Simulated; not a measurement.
# PtSnZr, a composed functional: a self-consistent calculation at fixed positions

Program: an electronic-structure code (development build), plane waves with its own PAW datasets. The cell is a known structure type with other elements put in, at an estimated volume. It was generated, and needn't be a real material.

## Input

Lengths are in Å, energies in eV and positions fractional. Keys for the starting density, mixing and convergence are left out.

```yaml
crystal:
  lattice:
    - [0.0, 3.122915, 3.122915]
    - [3.122915, 0.0, 3.122915]
    - [3.122915, 3.122915, 0.0]
  atoms:
    - { symbol: Pt, position: [0.5, 0.5, 0.5] }
    - { symbol: Sn, position: [0.0, 0.0, 0.0] }
    - { symbol: Zr, position: [0.25, 0.25, 0.25] }
kpoints:
  mp_grid: { grid: [5, 5, 5], shift: [0.0, 0.0, 0.0] }
magnetization:
  spin_polarized: false
scf:
  occupations: { method: cold, width: 0.2521 }
  lower_state_search: "off"
hamiltonian:
  pseudopotentials: { kind: paw }
  xc: { exchange: r2scan, correlation: pbe }
basis:
  ecutwfc: 500
```

## Result

- Free energy: -22768.1037 eV per cell, -7589.3679 eV per atom (its zero depends on the PAW datasets)
- Energy extrapolated to zero smearing: -22768.1100 eV per cell
- Valence electrons: 44
- k-points at the start of the run: 10
- Spin: not polarised

Electrons near each atom are the smooth valence density's integral over a sphere (radii in Å: Pt 1.40, Sn 1.40, Zr 1.40). The spheres may overlap, only waves up to 11 Å⁻¹ are summed, and the values aren't ionic charges.

| Atom | Electrons |
|---|---|
| Pt 1 | 17.14 |
| Sn 2 | 12.56 |
| Zr 3 | 10.41 |

Long-wave Fourier components of the smooth valence density, as its integral over the cell times exp(-iG·r), in electrons:

| h k l | d, Å | Re | Im |
|---|---|---|---|
| 0 0 1 | 3.606 | -3.21 | -7.11 |
| 0 1 0 | 3.606 | -3.21 | -7.11 |
| 1 0 0 | 3.606 | -3.21 | -7.11 |
| 1 1 1 | 3.606 | -3.21 | 7.11 |
| 0 1 1 | 3.123 | 13.5 | 0.00 |
| 1 0 1 | 3.123 | 13.5 | 0.00 |
| 1 1 0 | 3.123 | 13.5 | 0.00 |
| 0 1 -1 | 2.208 | 17.2 | 0.00 |
| 1 0 -1 | 2.208 | 17.2 | 0.00 |
| 1 1 2 | 2.208 | 17.2 | 0.00 |
| 1 2 1 | 2.208 | 17.2 | 0.00 |
| 1 -1 0 | 2.208 | 17.2 | 0.00 |
| 2 1 1 | 2.208 | 17.2 | 0.00 |
| 0 1 2 | 1.883 | -0.89 | 2.70 |

This state isn't known to be the ground state.
